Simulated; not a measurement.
# SnAuMgZnBr2, a composed functional: a self-consistent calculation at fixed positions

Program: an electronic-structure code (development build), plane waves with its own PAW datasets. The cell is a stack of two films. It was generated, and needn't be a real material.

## Input

Lengths are in Å, energies in eV and positions fractional. Keys for the starting density, mixing and convergence are left out.

```yaml
crystal:
  lattice:
    - [4.156504, -0.134683, 0.050616]
    - [-1.961613, -3.665384, 0.056733]
    - [0.121363, -0.227141, 10.273172]
  atoms:
    - { symbol: Sn, position: [0.835764, 0.964108, 0.10883] }
    - { symbol: Au, position: [0.4829, 0.287024, 0.209315] }
    - { symbol: Mg, position: [0.157967, 0.629918, 0.317025] }
    - { symbol: Zn, position: [0.696377, 0.396021, 0.533482] }
    - { symbol: Br, position: [0.686739, 0.368079, 0.930526] }
    - { symbol: Br, position: [0.026459, 0.048633, 0.661979] }
kpoints:
  mp_grid: { grid: [5, 5, 2], shift: [0.5, 0.5, 0.0] }
magnetization:
  spin_polarized: false
scf:
  occupations: { method: fermi_dirac }
  lower_state_search: "off"
hamiltonian:
  pseudopotentials: { kind: paw }
  xc: { exchange: { pbe: 0.89, b88: 0.11 }, correlation: pbe }
basis:
  ecutwfc: 420
```

## Result

- Free energy: -29994.3852 eV per cell, -4999.0642 eV per atom (its zero depends on the PAW datasets)
- Energy extrapolated to zero smearing: -29994.3482 eV per cell
- Valence electrons: 69
- k-points at the start of the run: 26
- Spin: not polarised

Electrons near each atom are the smooth valence density's integral over a sphere (radii in Å: Sn 1.40, Au 1.40, Mg 1.40, Zn 1.40, Br 1.40). The spheres may overlap, only waves up to 11 Å⁻¹ are summed, and the values aren't ionic charges.

| Atom | Electrons |
|---|---|
| Sn 1 | 12.32 |
| Au 2 | 18.11 |
| Mg 3 | 9.00 |
| Zn 4 | 10.91 |
| Br 5 | 6.05 |
| Br 6 | 6.00 |

Long-wave Fourier components of the smooth valence density, as its integral over the cell times exp(-iG·r), in electrons:

| h k l | d, Å | Re | Im |
|---|---|---|---|
| 0 0 1 | 10.264 | 2.11 | -23.9 |
| 0 0 2 | 5.132 | -6.96 | -17.2 |
| 1 0 0 | 3.726 | -5.22 | 12.0 |
| 0 1 0 | 3.724 | -5.50 | -15.4 |
| 0 1 1 | 3.550 | 8.26 | 2.13 |
| 1 0 1 | 3.549 | -6.50 | 11.2 |
| 1 -1 0 | 3.532 | 2.60 | -16.1 |
| 1 0 -1 | 3.457 | 3.14 | -4.70 |
| 0 1 -1 | 3.454 | 14.1 | -2.77 |
| 0 0 3 | 3.421 | -9.03 | 12.7 |
| 1 -1 -1 | 3.341 | 12.2 | 6.24 |
| 1 -1 1 | 3.338 | 4.53 | 6.92 |
| 0 1 2 | 3.078 | -10.4 | -10.4 |
| 1 0 2 | 3.076 | 15.5 | 18.1 |

This state isn't known to be the ground state.
